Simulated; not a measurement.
# PbNaI6, r2SCAN: a self-consistent calculation at fixed positions

Program: an electronic-structure code (development build), plane waves with its own PAW datasets. The cell is a known structure type with other elements put in, then strained and with its atoms displaced. It was generated, and needn't be a real material.

## Input

Lengths are in Å, energies in eV and positions fractional. Keys for the starting density, mixing and convergence are left out.

```yaml
crystal:
  lattice:
    - [-0.000284, 5.730047, 5.723063]
    - [5.723442, 0.004298, 5.718481]
    - [5.727662, 5.729684, 7.8e-05]
  atoms:
    - { symbol: Pb, position: [0.997332, 0.002564, 0.991727] }
    - { symbol: Na, position: [0.473109, 0.518071, 0.502108] }
    - { symbol: I, position: [0.763973, 0.225235, 0.232474] }
    - { symbol: I, position: [0.224816, 0.795454, 0.20625] }
    - { symbol: I, position: [0.229385, 0.775886, 0.760094] }
    - { symbol: I, position: [0.781426, 0.225706, 0.748926] }
    - { symbol: I, position: [0.251451, 0.194114, 0.773207] }
    - { symbol: I, position: [0.80533, 0.759232, 0.207306] }
kpoints:
  mp_grid: { grid: [3, 3, 3], shift: [0.0, 0.5, 0.0] }
magnetization:
  spin_polarized: false
scf:
  occupations: { method: fermi_dirac }
  lower_state_search: "off"
hamiltonian:
  pseudopotentials: { kind: paw }
  xc: r2scan
basis:
  ecutwfc: 500
```

## Result

- Free energy: -58575.7450 eV per cell, -7321.9681 eV per atom (its zero depends on the PAW datasets)
- Energy extrapolated to zero smearing: -58575.6416 eV per cell
- Valence electrons: 125
- k-points at the start of the run: 14
- Spin: not polarised

Electrons near each atom are the smooth valence density's integral over a sphere (radii in Å: Pb 1.40, Na 1.40, I 1.40). The spheres may overlap, only waves up to 11 Å⁻¹ are summed, and the values aren't ionic charges.

| Atom | Electrons |
|---|---|
| Pb 1 | 12.56 |
| Na 2 | 8.20 |
| I 3 | 15.17 |
| I 4 | 15.23 |
| I 5 | 15.21 |
| I 6 | 15.17 |
| I 7 | 15.21 |
| I 8 | 15.24 |

Long-wave Fourier components of the smooth valence density, as its integral over the cell times exp(-iG·r), in electrons:

| h k l | d, Å | Re | Im |
|---|---|---|---|
| 1 0 0 | 6.612 | 17.4 | -2.10 |
| 1 1 1 | 6.612 | 15.7 | 0.76 |
| 0 0 1 | 6.612 | 16.5 | 1.74 |
| 0 1 0 | 6.605 | 21.1 | 1.16 |
| 1 0 1 | 5.728 | 49.2 | -3.42 |
| 0 1 1 | 5.726 | 47.8 | 6.91 |
| 1 1 0 | 5.721 | 49.8 | -0.66 |
| 1 1 2 | 4.051 | -6.77 | -2.86 |
| 2 1 1 | 4.049 | -5.94 | 6.37 |
| 1 0 -1 | 4.048 | -5.90 | 2.61 |
| 1 -1 0 | 4.048 | -7.06 | -7.22 |
| 0 1 -1 | 4.046 | -4.18 | 0.85 |
| 1 2 1 | 4.045 | -5.35 | -5.41 |
| 2 1 2 | 3.455 | -1.70 | -1.97 |

This state isn't known to be the ground state.
